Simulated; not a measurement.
# SnMg2, PBE: a self-consistent calculation at fixed positions

Program: an electronic-structure code (development build), plane waves with its own PAW datasets. The cell matches entry 9009041 of the Crystallography Open Database, at 0.965 times its volume per atom.

## Input

Lengths are in Å, energies in eV and positions fractional. Keys for the starting density, mixing and convergence are left out.

```yaml
crystal:
  lattice:
    - [0.0, 3.34246778, 3.34246778]
    - [3.34246778, 0.0, 3.34246778]
    - [3.34246778, 3.34246778, 0.0]
  atoms:
    - { symbol: Sn, position: [0.0, 0.0, 0.0] }
    - { symbol: Mg, position: [0.25, 0.25, 0.25] }
    - { symbol: Mg, position: [0.75, 0.75, 0.75] }
kpoints:
  mp_grid: { grid: [5, 5, 5], shift: [0.0, 0.0, 0.0] }
magnetization:
  spin_polarized: true
scf:
  occupations: { method: gaussian, width: 0.2052 }
hamiltonian:
  pseudopotentials: { kind: paw }
  xc: pbe
basis:
  ecutwfc: 420
```

## Result

- Free energy: -9872.2911 eV per cell, -3290.7637 eV per atom (its zero depends on the PAW datasets)
- Energy extrapolated to zero smearing: -9872.2862 eV per cell
- Valence electrons: 34
- k-points at the start of the run: 10
- Spin: collinear, with every site's spin moment under 0.01 μB

Electrons near each atom are the smooth valence density's integral over a sphere (radii in Å: Sn 1.40, Mg 1.40). The spheres may overlap, only waves up to 11 Å⁻¹ are summed, and the values aren't ionic charges.

| Atom | Electrons |
|---|---|
| Sn 1 | 12.49 |
| Mg 2 | 8.90 |
| Mg 3 | 8.90 |

Long-wave Fourier components of the smooth valence density, as its integral over the cell times exp(-iG·r), in electrons:

| h k l | d, Å | Re | Im |
|---|---|---|---|
| 0 0 1 | 3.860 | 9.94 | 0.00 |
| 0 1 0 | 3.860 | 9.94 | 0.00 |
| 1 0 0 | 3.860 | 9.94 | 0.00 |
| 1 1 1 | 3.860 | 9.94 | 0.00 |
| 0 1 1 | 3.342 | -5.81 | 0.00 |
| 1 0 1 | 3.342 | -5.81 | 0.00 |
| 1 1 0 | 3.342 | -5.81 | 0.00 |
| 0 1 -1 | 2.364 | 19.0 | 0.00 |
| 1 0 -1 | 2.364 | 19.0 | 0.00 |
| 1 1 2 | 2.364 | 19.0 | 0.00 |
| 1 2 1 | 2.364 | 19.0 | 0.00 |
| 1 -1 0 | 2.364 | 19.0 | 0.00 |
| 2 1 1 | 2.364 | 19.0 | 0.00 |
| 0 1 2 | 2.016 | 5.14 | 0.00 |

This state isn't known to be the ground state.
